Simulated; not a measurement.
# Rh4YSi4, r2SCAN: a self-consistent calculation at fixed positions

Program: an electronic-structure code (development build), plane waves with its own PAW datasets. The cell is a crystal's, with a point defect. It was generated, and needn't be a real material.

## Input

Lengths are in Å, energies in eV and positions fractional. Keys for the starting density, mixing and convergence are left out.

```yaml
crystal:
  lattice:
    - [-2.008911, 2.154177, 5.016529]
    - [4.039364, 0.041122, -0.007957]
    - [0.082245, 8.185961, 0.208462]
  atoms:
    - { symbol: Rh, position: [0.492692, 0.250495, 0.631064] }
    - { symbol: Rh, position: [0.500544, 0.242079, 0.12163] }
    - { symbol: Rh, position: [0.499556, 0.744627, 0.871301] }
    - { symbol: Rh, position: [0.502652, 0.738336, 0.37974] }
    - { symbol: "Y", position: [0.996817, 0.008702, 0.501777] }
    - { symbol: Si, position: [0.741947, 0.368673, 0.303137] }
    - { symbol: Si, position: [0.749323, 0.367234, 0.816064] }
    - { symbol: Si, position: [0.254879, 0.629103, 0.185556] }
    - { symbol: Si, position: [0.257035, 0.637732, 0.6884] }
kpoints:
  mp_grid: { grid: [4, 5, 3], shift: [0.5, 0.0, 0.5] }
magnetization:
  spin_polarized: false
scf:
  occupations: { method: fermi_dirac, width: 0.0948 }
  lower_state_search: "off"
hamiltonian:
  pseudopotentials: { kind: paw }
  xc: r2scan
basis:
  ecutwfc: 500
```

## Result

- Free energy: -32084.5206 eV per cell, -3564.9467 eV per atom (its zero depends on the PAW datasets)
- Energy extrapolated to zero smearing: -32084.4745 eV per cell
- Valence electrons: 95
- k-points at the start of the run: 30
- Spin: not polarised

Electrons near each atom are the smooth valence density's integral over a sphere (radii in Å: Rh 1.40, Y 1.40, Si 1.40). The spheres may overlap, only waves up to 11 Å⁻¹ are summed, and the values aren't ionic charges.

| Atom | Electrons |
|---|---|
| Rh 1 | 16.59 |
| Rh 2 | 16.59 |
| Rh 3 | 16.57 |
| Rh 4 | 16.62 |
| Y 5 | 8.79 |
| Si 6 | 3.77 |
| Si 7 | 3.83 |
| Si 8 | 3.77 |
| Si 9 | 3.91 |

Long-wave Fourier components of the smooth valence density, as its integral over the cell times exp(-iG·r), in electrons:

| h k l | d, Å | Re | Im |
|---|---|---|---|
| 0 0 1 | 7.426 | -8.99 | 1.28 |
| 1 0 1 | 5.273 | -7.34 | -0.69 |
| 1 0 0 | 4.955 | -49.2 | -0.25 |
| 1 0 2 | 3.850 | 1.36 | -0.04 |
| 1 -1 0 | 3.746 | 3.03 | 0.48 |
| 0 1 0 | 3.734 | 1.16 | -0.37 |
| 0 0 2 | 3.713 | 1.37 | -0.25 |
| 0 1 1 | 3.602 | -5.45 | -0.67 |
| 1 -1 1 | 3.551 | -7.58 | -1.04 |
| 1 0 -1 | 3.497 | -6.63 | 1.05 |
| 1 -1 -1 | 3.171 | -6.75 | -1.68 |
| 0 1 -1 | 3.121 | -4.58 | -0.64 |
| 0 1 2 | 2.903 | -32.8 | -1.45 |
| 1 -1 2 | 2.844 | -32.3 | 2.10 |

This state isn't known to be the ground state.
